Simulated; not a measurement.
# Br2O2Sc2, PBEsol: a self-consistent calculation at fixed positions

Program: an electronic-structure code (development build), plane waves with its own PAW datasets. The cell matches entry 2206575 of the Crystallography Open Database, at 1.031 times its volume per atom.

## Input

Lengths are in Å, energies in eV and positions fractional. Keys for the starting density, mixing and convergence are left out.

```yaml
crystal:
  lattice:
    - [3.586564, 0.0, 0.0]
    - [0.0, 3.994465, 0.0]
    - [0.0, 0.0, 8.788369]
  atoms:
    - { symbol: Br, position: [0.25, 0.25, 0.16758] }
    - { symbol: Br, position: [0.75, 0.75, 0.83242] }
    - { symbol: O, position: [0.75, 0.75, 0.4679] }
    - { symbol: O, position: [0.25, 0.25, 0.5321] }
    - { symbol: Sc, position: [0.75, 0.25, 0.39341] }
    - { symbol: Sc, position: [0.25, 0.75, 0.60659] }
kpoints:
  mp_grid: { grid: [5, 5, 2], shift: [0.0, 0.5, 0.5] }
magnetization:
  spin_polarized: false
scf:
  occupations: { method: methfessel_paxton, width: 0.069 }
  lower_state_search: "off"
hamiltonian:
  pseudopotentials: { kind: paw }
  xc: pbesol
basis:
  ecutwfc: 420
```

## Result

- Free energy: -10829.1811 eV per cell, -1804.8635 eV per atom (its zero depends on the PAW datasets)
- Energy extrapolated to zero smearing: -10829.1811 eV per cell
- Valence electrons: 48
- k-points at the start of the run: 9
- Spin: not polarised

Electrons near each atom are the smooth valence density's integral over a sphere (radii in Å: Br 1.40, O 0.95, Sc 1.40). The spheres may overlap, only waves up to 11 Å⁻¹ are summed, and the values aren't ionic charges.

| Atom | Electrons |
|---|---|
| Br 1 | 6.10 |
| Br 2 | 6.10 |
| O 3 | 5.71 |
| O 4 | 5.71 |
| Sc 5 | 9.80 |
| Sc 6 | 9.80 |

Long-wave Fourier components of the smooth valence density, as the integral over the cell of the density times exp(-iG·r), in electrons:

| h k l | d, Å | Re | Im |
|---|---|---|---|
| 0 0 1 | 8.788 | -20.9 | 0.00 |
| 0 0 2 | 4.394 | 8.68 | 0.00 |
| 0 1 1 | 3.636 | -13.6 | 0.00 |
| 0 1 -1 | 3.636 | 13.6 | 0.00 |
| 1 0 1 | 3.321 | 4.31 | 0.00 |
| 1 0 -1 | 3.321 | -4.31 | 0.00 |
| 0 1 2 | 2.956 | 3.90 | 0.00 |
| 0 1 -2 | 2.956 | -3.90 | 0.00 |
| 0 0 3 | 2.929 | -7.66 | 0.00 |
| 1 0 2 | 2.779 | -18.9 | 0.00 |
| 1 0 -2 | 2.779 | 18.9 | 0.00 |
| 1 1 0 | 2.669 | -1.46 | 0.00 |
| 1 -1 0 | 2.669 | 1.46 | 0.00 |
| 1 1 1 | 2.554 | -2.56 | 0.00 |

This state isn't known to be the ground state.
